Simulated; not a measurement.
# Tm4Hf2, PBE: a self-consistent calculation at fixed positions

Program: an electronic-structure code (development build), plane waves with its own PAW datasets. The cell is a known structure type with other elements put in, at an estimated volume. It was generated, and needn't be a real material.

## Input

Lengths are in Å, energies in eV and positions fractional. Keys for the starting density, mixing and convergence are left out.

```yaml
crystal:
  lattice:
    - [0.0, 4.245088, 4.245088]
    - [4.245088, 0.0, 4.245088]
    - [4.245088, 4.245088, 0.0]
  atoms:
    - { symbol: Tm, position: [0.625, 0.625, 0.625] }
    - { symbol: Tm, position: [0.125, 0.625, 0.625] }
    - { symbol: Tm, position: [0.625, 0.625, 0.125] }
    - { symbol: Tm, position: [0.625, 0.125, 0.625] }
    - { symbol: Hf, position: [0.0, 0.0, 0.0] }
    - { symbol: Hf, position: [0.25, 0.25, 0.25] }
kpoints:
  mp_grid: { grid: [4, 4, 4], shift: [0.0, 0.0, 0.0] }
magnetization:
  spin_polarized: false
scf:
  occupations: { method: methfessel_paxton, width: 0.2398 }
  lower_state_search: "off"
hamiltonian:
  pseudopotentials: { kind: paw }
  xc: pbe
basis:
  ecutwfc: 420
```

## Result

- Free energy: -83084.7435 eV per cell, -13847.4572 eV per atom (its zero depends on the PAW datasets)
- Energy extrapolated to zero smearing: -83084.8246 eV per cell
- Valence electrons: 144
- k-points at the start of the run: 8
- Spin: not polarised

Electrons near each atom are the smooth valence density's integral over a sphere (radii in Å: Tm 1.40, Hf 1.40). The spheres may overlap, only waves up to 11 Å⁻¹ are summed, and the values aren't ionic charges.

| Atom | Electrons |
|---|---|
| Tm 1 | 21.11 |
| Tm 2 | 21.11 |
| Tm 3 | 21.11 |
| Tm 4 | 21.11 |
| Hf 5 | 23.66 |
| Hf 6 | 23.66 |

Long-wave Fourier components of the smooth valence density, as its integral over the cell times exp(-iG·r), in electrons:

| h k l | d, Å | Re | Im |
|---|---|---|---|
| 0 0 1 | 4.902 | -5.70 | 5.70 |
| 0 1 0 | 4.902 | -5.70 | 5.70 |
| 1 0 0 | 4.902 | -5.70 | 5.70 |
| 1 1 1 | 4.902 | -5.70 | -5.70 |
| 1 2 1 | 3.002 | 34.6 | 0.00 |
| 2 1 1 | 3.002 | 34.6 | 0.00 |
| 0 1 -1 | 3.002 | 34.6 | 0.00 |
| 1 0 -1 | 3.002 | 34.6 | 0.00 |
| 1 1 2 | 3.002 | 34.6 | 0.00 |
| 1 -1 0 | 3.002 | 34.6 | 0.00 |
| 0 1 2 | 2.560 | 35.5 | 35.5 |
| 0 2 1 | 2.560 | 35.5 | 35.5 |
| 1 0 2 | 2.560 | 35.5 | 35.5 |
| 1 1 -1 | 2.560 | 35.5 | -35.5 |

This state isn't known to be the ground state.
